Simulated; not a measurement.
# Sn2S6Li4, PBEsol: a self-consistent calculation at fixed positions

Program: an electronic-structure code (development build), plane waves with its own PAW datasets. The cell is a known structure type with other elements put in, at an estimated volume, with no exact symmetry. It was generated, and needn't be a real material.

## Input

Lengths are in Å, energies in eV and positions fractional. Keys for the starting density, mixing and convergence are left out.

```yaml
crystal:
  lattice:
    - [-0.03179652, 6.9827556, 0.08486445]
    - [6.0188898, -3.51897605, -0.04698763]
    - [3.83692503, -0.09599526, -6.3953245]
  atoms:
    - { symbol: Sn, position: [0.18366, 0.509876, 0.824234] }
    - { symbol: Sn, position: [0.305731, 0.465045, 0.343977] }
    - { symbol: S, position: [0.173293, 0.204417, 0.750174] }
    - { symbol: S, position: [0.028031, 0.216743, 0.230076] }
    - { symbol: S, position: [0.534218, 0.86016, 0.694759] }
    - { symbol: S, position: [0.339598, 0.900021, 0.216048] }
    - { symbol: S, position: [0.866201, 0.547415, 0.733774] }
    - { symbol: S, position: [0.717865, 0.55705, 0.236209] }
    - { symbol: Li, position: [0.507546, 0.126541, 0.826531] }
    - { symbol: Li, position: [0.613549, 0.103728, 0.334028] }
    - { symbol: Li, position: [0.795785, 0.756011, 0.901455] }
    - { symbol: Li, position: [0.975128, 0.783605, 0.369683] }
kpoints:
  mp_grid: { grid: [3, 4, 3], shift: [0.5, 0.0, 0.0] }
magnetization:
  spin_polarized: false
scf:
  occupations: { method: gaussian, width: 0.0173 }
  lower_state_search: "off"
hamiltonian:
  pseudopotentials: { kind: paw }
  xc: pbesol
basis:
  ecutwfc: 420
```

## Result

- Free energy: -18030.3681 eV per cell, -1502.5307 eV per atom (its zero depends on the PAW datasets)
- Energy extrapolated to zero smearing: -18030.3681 eV per cell
- Valence electrons: 76
- k-points at the start of the run: 19
- Spin: not polarised

Electrons near each atom are the smooth valence density's integral over a sphere (radii in Å: Sn 1.40, S 1.32, Li 1.40). The spheres may overlap, only waves up to 11 Å⁻¹ are summed, and the values aren't ionic charges.

| Atom | Electrons |
|---|---|
| Sn 1 | 12.49 |
| Sn 2 | 12.20 |
| S 3 | 5.30 |
| S 4 | 5.35 |
| S 5 | 5.47 |
| S 6 | 5.26 |
| S 7 | 5.32 |
| S 8 | 5.25 |
| Li 9 | 2.66 |
| Li 10 | 3.02 |
| Li 11 | 2.99 |
| Li 12 | 3.06 |

Long-wave Fourier components of the smooth valence density, as its integral over the cell times exp(-iG·r), in electrons:

| h k l | d, Å | Re | Im |
|---|---|---|---|
| 0 0 1 | 6.391 | -1.16 | 0.23 |
| 1 0 0 | 5.790 | 1.40 | -16.7 |
| 1 -1 0 | 5.764 | 0.16 | 14.9 |
| 0 1 1 | 5.686 | -1.97 | -1.36 |
| 0 1 0 | 5.145 | -17.7 | 0.38 |
| 1 -1 -1 | 5.142 | -0.72 | 6.04 |
| 1 0 1 | 5.016 | 4.19 | 6.08 |
| 1 0 -1 | 3.810 | 3.19 | -3.51 |
| 1 -1 1 | 3.744 | -5.17 | -7.94 |
| 0 1 2 | 3.700 | 9.96 | -11.6 |
| 2 -1 0 | 3.490 | 25.2 | -0.79 |
| 1 -2 -1 | 3.486 | 7.59 | -24.3 |
| 1 1 1 | 3.457 | -5.38 | -15.9 |
| 0 1 -1 | 3.269 | 2.31 | 2.23 |

This state isn't known to be the ground state.
